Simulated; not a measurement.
# Si2TmRh2, PBE +U: a self-consistent calculation at fixed positions

Program: an electronic-structure code (development build), plane waves with its own PAW datasets. The cell is a known structure type with other elements put in, at an estimated volume. It was generated, and needn't be a real material.

## Input

Lengths are in Å, energies in eV and positions fractional. Keys for the starting density, mixing and convergence are left out.

```yaml
crystal:
  lattice:
    - [0.0, 4.05459146, 0.0]
    - [4.05459146, 0.0, 0.0]
    - [2.02729523, 2.02729523, -4.97585952]
  atoms:
    - { symbol: Si, position: [0.362, 0.362, 0.276] }
    - { symbol: Si, position: [0.638, 0.638, 0.724] }
    - { symbol: Tm, position: [0.0, 0.0, 0.0], spin: 2.0 }
    - { symbol: Rh, position: [0.75, 0.25, 0.5], spin: 1.0 }
    - { symbol: Rh, position: [0.25, 0.75, 0.5], spin: 1.0 }
kpoints:
  mp_grid: { grid: [5, 5, 4], shift: [0.0, 0.0, 0.5] }
magnetization:
  spin_polarized: true
scf:
  occupations: { method: methfessel_paxton, width: 0.0224 }
hamiltonian:
  pseudopotentials: { kind: paw }
  xc: pbe
  hubbard:
    projectors: all-electron-ortho-atomic
    sites:
      - { species: Rh, l: d, u_eff: 1.53 }
      - { species: Tm, l: f, u_eff: 4.07 }
basis:
  ecutwfc: 420
```

## Result

- Free energy: -26991.2257 eV per cell, -5398.2451 eV per atom (its zero depends on the PAW datasets)
- Energy extrapolated to zero smearing: -26991.2257 eV per cell
- Valence electrons: 65
- k-points at the start of the run: 50 (the crystal's symmetry wasn't imposed)
- Spin: collinear
- Total spin moment of the cell: about 1.1 μB

Electrons near each atom are the smooth valence density's integral over a sphere (radii in Å: Si 1.40, Tm 1.40, Rh 1.40). The spheres may overlap, only waves up to 11 Å⁻¹ are summed, and the values aren't ionic charges. The spin moments are the program's own, from other spheres that don't overlap.

| Atom | Electrons | Spin moment, μB |
|---|---|---|
| Si 1 | 4.02 | -0.01 |
| Si 2 | 4.02 | -0.01 |
| Tm 3 | 20.85 | 1.20 |
| Rh 4 | 16.75 | -0.01 |
| Rh 5 | 16.75 | -0.01 |

Long-wave Fourier components of the smooth valence density, as its integral over the cell times exp(-iG·r), in electrons:

| h k l | d, Å | Re | Im |
|---|---|---|---|
| 0 0 1 | 4.976 | -9.76 | 0.00 |
| 0 1 0 | 3.755 | 15.4 | 0.00 |
| 1 0 0 | 3.755 | 15.4 | 0.00 |
| 0 1 1 | 3.755 | 15.4 | 0.00 |
| 1 0 1 | 3.755 | 15.4 | 0.00 |
| 1 -1 0 | 2.867 | -3.43 | 0.00 |
| 1 1 1 | 2.867 | -3.43 | 0.00 |
| 0 1 -1 | 2.567 | 15.4 | 0.00 |
| 1 0 -1 | 2.567 | 15.4 | 0.00 |
| 0 1 2 | 2.567 | 15.4 | 0.00 |
| 1 0 2 | 2.567 | 15.4 | 0.00 |
| 0 0 2 | 2.488 | 30.7 | 0.00 |
| 1 1 0 | 2.484 | 31.6 | 0.00 |
| 1 -1 1 | 2.484 | 31.6 | 0.00 |

This state isn't known to be the ground state. An open f shell has many self-consistent states, and a run often ends in a higher one.
